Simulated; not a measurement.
# S4CdAl2, a composed functional: a self-consistent calculation at fixed positions

Program: an electronic-structure code (development build), plane waves with its own PAW datasets. The cell is a known structure type with other elements put in, at an estimated volume. It was generated, and needn't be a real material.

## Input

Lengths are in Å, energies in eV and positions fractional. Keys for the starting density, mixing and convergence are left out.

```yaml
crystal:
  lattice:
    - [0.0, 5.439867, 0.0]
    - [5.439867, 0.0, 0.0]
    - [2.719934, 2.719934, -5.524936]
  atoms:
    - { symbol: S, position: [0.375, 0.375, 0.75] }
    - { symbol: S, position: [0.625, 0.125, 0.25] }
    - { symbol: S, position: [0.875, 0.875, 0.75] }
    - { symbol: S, position: [0.125, 0.625, 0.25] }
    - { symbol: Cd, position: [0.0, 0.0, 0.0] }
    - { symbol: Al, position: [0.75, 0.25, 0.5] }
    - { symbol: Al, position: [0.5, 0.5, 0.0] }
kpoints:
  mp_grid: { grid: [4, 4, 3], shift: [0.5, 0.5, 0.5] }
magnetization:
  spin_polarized: false
scf:
  occupations: { method: fermi_dirac }
  lower_state_search: "off"
hamiltonian:
  pseudopotentials: { kind: paw }
  xc: { exchange: r2scan, correlation: pbe }
total_charge: 1
basis:
  ecutwfc: 500
```

## Result

- Free energy: -12983.5345 eV per cell, -1854.7906 eV per atom (its zero depends on the PAW datasets)
- Energy extrapolated to zero smearing: -12983.4480 eV per cell
- Valence electrons: 49
- k-points at the start of the run: 24
- Spin: not polarised

Electrons near each atom are the smooth valence density's integral over a sphere (radii in Å: S 1.32, Cd 1.40, Al 1.40). The spheres may overlap, only waves up to 11 Å⁻¹ are summed, and the values aren't ionic charges.

| Atom | Electrons |
|---|---|
| S 1 | 5.35 |
| S 2 | 5.35 |
| S 3 | 5.35 |
| S 4 | 5.35 |
| Cd 5 | 18.99 |
| Al 6 | 2.01 |
| Al 7 | 2.01 |

Long-wave Fourier components of the smooth valence density, as its integral over the cell times exp(-iG·r), in electrons:

| h k l | d, Å | Re | Im |
|---|---|---|---|
| 0 0 1 | 5.525 | 17.4 | 0.00 |
| 0 1 0 | 4.880 | 15.4 | -1.36 |
| 1 0 0 | 4.880 | 15.4 | 1.36 |
| 0 1 1 | 4.880 | 15.4 | 1.36 |
| 1 0 1 | 4.880 | 15.4 | -1.36 |
| 1 1 1 | 3.847 | 15.3 | 0.00 |
| 1 -1 0 | 3.847 | 15.3 | 0.00 |
| 1 1 0 | 3.157 | 14.9 | 11.5 |
| 1 1 2 | 3.157 | 14.9 | -11.5 |
| 1 -1 -1 | 3.157 | 14.9 | -11.5 |
| 1 -1 1 | 3.157 | 14.9 | 11.5 |
| 0 1 2 | 3.050 | 13.2 | -0.28 |
| 0 1 -1 | 3.050 | 13.2 | 0.28 |
| 1 0 -1 | 3.050 | 13.2 | -0.28 |

This state isn't known to be the ground state.
